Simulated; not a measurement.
# ClLuO4Bi2, a composed functional: a self-consistent calculation at fixed positions

Program: an electronic-structure code (development build), plane waves with its own PAW datasets. The cell is strained, with displaced atoms. It was generated, and needn't be a real material.

## Input

Lengths are in Å, energies in eV and positions fractional. Keys for the starting density, mixing and convergence are left out.

```yaml
crystal:
  lattice:
    - [3.756089, -0.006515, 0.062305]
    - [-0.006515, 3.70418, 0.037895]
    - [0.144322, 0.08778, 8.69297]
  atoms:
    - { symbol: Cl, position: [0.002226, 0.02622, 0.508493] }
    - { symbol: Lu, position: [0.994021, 0.013882, 0.003557] }
    - { symbol: O, position: [0.525378, 0.005057, 0.846781] }
    - { symbol: O, position: [0.993599, 0.510665, 0.83366] }
    - { symbol: O, position: [0.50877, 0.008787, 0.153373] }
    - { symbol: O, position: [0.004322, 0.508204, 0.155734] }
    - { symbol: Bi, position: [0.512466, 0.519238, 0.722758] }
    - { symbol: Bi, position: [0.483218, 0.500275, 0.28125] }
kpoints:
  mp_grid: { grid: [5, 5, 2], shift: [0.0, 0.0, 0.5] }
magnetization:
  spin_polarized: false
scf:
  occupations: { method: fermi_dirac }
  lower_state_search: "off"
hamiltonian:
  pseudopotentials: { kind: paw }
  xc: { exchange: { rpbe: 0.47, rpw86: 0.53 }, correlation: lyp }
basis:
  ecutwfc: 420
```

## Result

- Free energy: -43014.8346 eV per cell, -5376.8543 eV per atom (its zero depends on the PAW datasets)
- Energy extrapolated to zero smearing: -43014.8346 eV per cell
- Valence electrons: 86
- k-points at the start of the run: 25
- Spin: not polarised

Electrons near each atom are the smooth valence density's integral over a sphere (radii in Å: Cl 1.28, Lu 1.40, O 0.95, Bi 1.40). The spheres may overlap, only waves up to 11 Å⁻¹ are summed, and the values aren't ionic charges.

| Atom | Electrons |
|---|---|
| Cl 1 | 6.27 |
| Lu 2 | 23.08 |
| O 3 | 5.82 |
| O 4 | 5.83 |
| O 5 | 5.82 |
| O 6 | 5.82 |
| Bi 7 | 12.99 |
| Bi 8 | 12.88 |

Long-wave Fourier components of the smooth valence density, as its integral over the cell times exp(-iG·r), in electrons:

| h k l | d, Å | Re | Im |
|---|---|---|---|
| 0 0 1 | 8.688 | 24.9 | 0.12 |
| 0 0 2 | 4.344 | -2.59 | -1.27 |
| 1 0 0 | 3.755 | 4.93 | 1.55 |
| 0 1 0 | 3.704 | 4.75 | -1.10 |
| 1 0 1 | 3.489 | 15.1 | 1.41 |
| 0 1 1 | 3.432 | 16.9 | -1.41 |
| 1 0 -1 | 3.405 | 19.5 | 1.47 |
| 0 1 -1 | 3.382 | 19.2 | -0.69 |
| 0 0 3 | 2.896 | 4.03 | -1.77 |
| 1 0 2 | 2.889 | 33.2 | -1.27 |
| 0 1 2 | 2.847 | 34.5 | -4.10 |
| 1 0 -2 | 2.795 | 32.5 | 1.97 |
| 0 1 -2 | 2.790 | 33.8 | -1.75 |
| 1 -1 0 | 2.642 | 15.6 | 3.43 |

This state isn't known to be the ground state.
